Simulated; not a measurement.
# P2Ni2Eu, PBE: a self-consistent calculation at fixed positions

Program: an electronic-structure code (development build), plane waves with its own PAW datasets. The cell is strained, with displaced atoms. It was generated, and needn't be a real material.

## Input

Lengths are in Å, energies in eV and positions fractional. Keys for the starting density, mixing and convergence are left out.

```yaml
crystal:
  lattice:
    - [-0.032154, 3.937289, 0.050617]
    - [3.88946, -0.032154, -0.015239]
    - [1.946975, 1.891713, -4.765576]
  atoms:
    - { symbol: P, position: [0.358618, 0.392652, 0.26668] }
    - { symbol: P, position: [0.689225, 0.593542, 0.757193] }
    - { symbol: Ni, position: [0.742797, 0.201446, 0.488093], spin: -0.45 }
    - { symbol: Ni, position: [0.227737, 0.801711, 0.500801], spin: -0.45 }
    - { symbol: Eu, position: [0.062381, 0.025001, 0.944648], spin: -1.0 }
kpoints:
  mp_grid: { grid: [5, 5, 4], shift: [0.5, 0.0, 0.0] }
magnetization:
  spin_polarized: true
scf:
  occupations: { method: fermi_dirac }
  lower_state_search: "off"
hamiltonian:
  pseudopotentials: { kind: paw }
  xc: pbe
basis:
  ecutwfc: 420
```

## Result

- Free energy: -21961.0759 eV per cell, -4392.2152 eV per atom (its zero depends on the PAW datasets)
- Valence electrons: 63
- Spin: collinear
- Total spin moment of the cell: about -6.6 μB

Electrons near each atom are the smooth valence density's integral over a sphere (radii in Å: P 1.39, Ni 1.38, Eu 1.40). The spheres may overlap, only waves up to 11 Å⁻¹ are summed, and the values aren't ionic charges. The spin moments are the program's own, from other spheres that don't overlap.

| Atom | Electrons | Spin moment, μB |
|---|---|---|
| P 1 | 5.01 | 0.01 |
| P 2 | 5.09 | 0.02 |
| Ni 3 | 18.17 | 0.02 |
| Ni 4 | 18.35 | 0.01 |
| Eu 5 | 14.96 | -6.45 |

Long-wave Fourier components of the smooth valence density, as the integral over the cell of the density times exp(-iG·r), in electrons:

| h k l | d, Å | Re | Im |
|---|---|---|---|
| 0 0 1 | 4.782 | -19.7 | 3.43 |
| 1 0 0 | 3.673 | 9.39 | -3.83 |
| 0 1 1 | 3.612 | -2.03 | 1.95 |
| 1 0 1 | 3.608 | 6.92 | 0.41 |
| 0 1 0 | 3.593 | 16.2 | -2.02 |
| 1 -1 0 | 2.789 | -13.0 | -5.20 |
| 1 1 1 | 2.744 | -13.2 | -5.24 |
| 1 0 -1 | 2.509 | 5.73 | -5.72 |
| 0 1 2 | 2.474 | 18.0 | 4.43 |
| 0 1 -1 | 2.457 | 1.46 | -3.36 |
| 1 0 2 | 2.447 | 7.72 | 1.87 |
| 1 -1 -1 | 2.434 | 27.9 | -2.62 |
| 1 1 0 | 2.393 | 29.3 | -2.01 |
| 0 0 2 | 2.391 | 27.7 | 6.84 |

This state isn't known to be the ground state.
